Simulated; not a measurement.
# Te2Se3Cl2O6, PBE: a self-consistent calculation at fixed positions

Program: an electronic-structure code (development build), plane waves with its own PAW datasets. The cell is a known structure type with other elements put in, then strained and with its atoms displaced. It was generated, and needn't be a real material.

## Input

Lengths are in Å, energies in eV and positions fractional. Keys for the starting density, mixing and convergence are left out.

```yaml
crystal:
  lattice:
    - [5.096903, 3.465759, 0.039579]
    - [4.810065, -3.053557, -0.07269]
    - [2.934811, -0.007457, -8.043971]
  atoms:
    - { symbol: Te, position: [0.851791, 0.849266, 0.744465] }
    - { symbol: Te, position: [0.145037, 0.17129, 0.265212] }
    - { symbol: Se, position: [0.016378, 0.974271, 0.015342] }
    - { symbol: Se, position: [0.425818, 0.427558, 0.816324] }
    - { symbol: Se, position: [0.554289, 0.571325, 0.190399] }
    - { symbol: Cl, position: [0.276053, 0.312863, 0.642137] }
    - { symbol: Cl, position: [0.692858, 0.716456, 0.372224] }
    - { symbol: O, position: [0.726628, 0.130496, 0.848989] }
    - { symbol: O, position: [0.884592, 0.264908, 0.161529] }
    - { symbol: O, position: [0.265631, 0.928818, 0.150138] }
    - { symbol: O, position: [0.101585, 0.736465, 0.85489] }
    - { symbol: O, position: [0.354007, 0.343673, 0.131147] }
    - { symbol: O, position: [0.65152, 0.629084, 0.883959] }
kpoints:
  mp_grid: { grid: [3, 4, 3], shift: [0.0, 0.0, 0.5] }
magnetization:
  spin_polarized: false
scf:
  occupations: { method: fermi_dirac, width: 0.1294 }
  lower_state_search: "off"
hamiltonian:
  pseudopotentials: { kind: paw }
  xc: pbe
basis:
  ecutwfc: 420
```

## Result

- Free energy: -35917.5137 eV per cell, -2762.8857 eV per atom (its zero depends on the PAW datasets)
- Energy extrapolated to zero smearing: -35917.3511 eV per cell
- Valence electrons: 130
- k-points at the start of the run: 19
- Spin: not polarised

Electrons near each atom are the smooth valence density's integral over a sphere (radii in Å: Te 1.40, Se 1.40, Cl 1.28, O 0.95). The spheres may overlap, only waves up to 11 Å⁻¹ are summed, and the values aren't ionic charges.

| Atom | Electrons |
|---|---|
| Te 1 | 14.72 |
| Te 2 | 15.19 |
| Se 3 | 14.95 |
| Se 4 | 14.91 |
| Se 5 | 14.71 |
| Cl 6 | 6.17 |
| Cl 7 | 6.13 |
| O 8 | 5.74 |
| O 9 | 5.74 |
| O 10 | 5.87 |
| O 11 | 5.80 |
| O 12 | 5.65 |
| O 13 | 5.53 |

Long-wave Fourier components of the smooth valence density, as its integral over the cell times exp(-iG·r), in electrons:

| h k l | d, Å | Re | Im |
|---|---|---|---|
| 0 0 1 | 8.031 | 37.7 | -1.95 |
| 1 0 0 | 5.566 | 1.78 | -2.65 |
| 0 1 0 | 5.105 | -0.06 | -0.68 |
| 1 0 1 | 5.016 | -7.31 | -1.38 |
| 0 1 1 | 4.808 | -6.92 | -0.23 |
| 1 1 1 | 4.798 | -22.0 | 1.71 |
| 1 1 0 | 4.633 | 21.1 | 1.47 |
| 1 0 -1 | 4.233 | 15.0 | -1.54 |
| 0 0 2 | 4.015 | -35.2 | 0.20 |
| 0 1 -1 | 3.938 | 15.5 | 2.83 |
| 1 1 2 | 3.745 | -5.64 | -1.99 |
| 1 0 2 | 3.575 | 1.46 | -2.11 |
| 0 1 2 | 3.554 | 4.59 | 1.70 |
| 1 1 -1 | 3.519 | 71.6 | 1.93 |

This state isn't known to be the ground state.
